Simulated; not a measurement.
# Na11F12, PBE: a self-consistent calculation at fixed positions

Program: an electronic-structure code (development build), plane waves with its own PAW datasets. The cell is a crystal's, with a point defect. It was generated, and needn't be a real material.

## Input

Lengths are in Å, energies in eV and positions fractional. Keys for the starting density, mixing and convergence are left out.

```yaml
crystal:
  lattice:
    - [0.0, 4.59474144, 4.59474144]
    - [4.59474144, 0.0, 4.59474144]
    - [6.89211216, 6.89211216, 0.0]
  atoms:
    - { symbol: Na, position: [0.0, 0.0, 0.333333333] }
    - { symbol: Na, position: [0.0, 0.0, 0.666666667] }
    - { symbol: Na, position: [0.0, 0.5, 0.0] }
    - { symbol: Na, position: [0.0, 0.5, 0.333333333] }
    - { symbol: Na, position: [0.0, 0.5, 0.666666667] }
    - { symbol: Na, position: [0.5, 0.0, 0.0] }
    - { symbol: Na, position: [0.5, 0.0, 0.333333333] }
    - { symbol: Na, position: [0.5, 0.0, 0.666666667] }
    - { symbol: Na, position: [0.5, 0.5, 0.0] }
    - { symbol: Na, position: [0.5, 0.5, 0.333333333] }
    - { symbol: Na, position: [0.5, 0.5, 0.666666667] }
    - { symbol: F, position: [0.25, 0.25, 0.166666667] }
    - { symbol: F, position: [0.25, 0.25, 0.5] }
    - { symbol: F, position: [0.25, 0.25, 0.833333333], spin: 0.1667 }
    - { symbol: F, position: [0.25, 0.75, 0.166666667], spin: 0.1667 }
    - { symbol: F, position: [0.25, 0.75, 0.5] }
    - { symbol: F, position: [0.25, 0.75, 0.833333333], spin: 0.1667 }
    - { symbol: F, position: [0.75, 0.25, 0.166666667], spin: 0.1667 }
    - { symbol: F, position: [0.75, 0.25, 0.5] }
    - { symbol: F, position: [0.75, 0.25, 0.833333333], spin: 0.1667 }
    - { symbol: F, position: [0.75, 0.75, 0.166666667], spin: 0.1667 }
    - { symbol: F, position: [0.75, 0.75, 0.5] }
    - { symbol: F, position: [0.75, 0.75, 0.833333333] }
kpoints:
  mp_grid: { grid: [4, 4, 3], shift: [0.5, 0.5, 0.5] }
magnetization:
  spin_polarized: true
scf:
  occupations: { method: fermi_dirac, width: 0.0809 }
hamiltonian:
  pseudopotentials: { kind: paw }
  xc: pbe
basis:
  ecutwfc: 420
```

## Result

- Free energy: -26076.4599 eV per cell, -1133.7591 eV per atom (its zero depends on the PAW datasets)
- Energy extrapolated to zero smearing: -26076.3424 eV per cell
- Valence electrons: 183
- k-points at the start of the run: 16
- Spin: collinear
- Total spin moment of the cell: about 0.8 μB

Electrons near each atom are the smooth valence density's integral over a sphere (radii in Å: Na 1.40, F 0.96). The spheres may overlap, only waves up to 11 Å⁻¹ are summed, and the values aren't ionic charges. The spin moments are the program's own, from other spheres that don't overlap.

| Atom | Electrons | Spin moment, μB |
|---|---|---|
| Na 1 | 8.48 | 0.00 |
| Na 2 | 8.48 | 0.00 |
| Na 3 | 8.47 | 0.00 |
| Na 4 | 8.48 | 0.00 |
| Na 5 | 8.48 | 0.00 |
| Na 6 | 8.47 | 0.00 |
| Na 7 | 8.48 | 0.00 |
| Na 8 | 8.48 | 0.00 |
| Na 9 | 8.47 | 0.00 |
| Na 10 | 8.48 | 0.00 |
| Na 11 | 8.48 | 0.00 |
| F 12 | 6.72 | 0.01 |
| F 13 | 6.72 | 0.01 |
| F 14 | 6.66 | 0.12 |
| F 15 | 6.66 | 0.12 |
| F 16 | 6.72 | 0.01 |
| F 17 | 6.66 | 0.12 |
| F 18 | 6.66 | 0.12 |
| F 19 | 6.72 | 0.01 |
| F 20 | 6.66 | 0.12 |
| F 21 | 6.66 | 0.12 |
| F 22 | 6.72 | 0.01 |
| F 23 | 6.72 | 0.01 |

Long-wave Fourier components of the smooth valence density, as its integral over the cell times exp(-iG·r), in electrons:

| h k l | d, Å | Re | Im |
|---|---|---|---|
| 0 0 1 | 7.958 | -8.36 | 0.00 |
| 1 1 1 | 5.627 | -7.92 | 0.00 |
| 0 1 0 | 5.306 | -7.81 | 0.00 |
| 0 1 1 | 5.306 | -7.86 | 0.00 |
| 1 0 0 | 5.306 | -7.81 | 0.00 |
| 1 0 1 | 5.306 | -7.86 | 0.00 |
| 1 1 0 | 4.595 | -7.64 | 0.00 |
| 1 1 2 | 4.595 | -7.55 | 0.00 |
| 0 0 2 | 3.979 | -7.22 | 0.00 |
| 0 1 2 | 3.860 | -7.30 | 0.00 |
| 0 1 -1 | 3.860 | -7.19 | 0.00 |
| 1 0 2 | 3.860 | -7.30 | 0.00 |
| 1 0 -1 | 3.860 | -7.19 | 0.00 |
| 1 -1 0 | 3.249 | -6.81 | 0.00 |

This state isn't known to be the ground state.
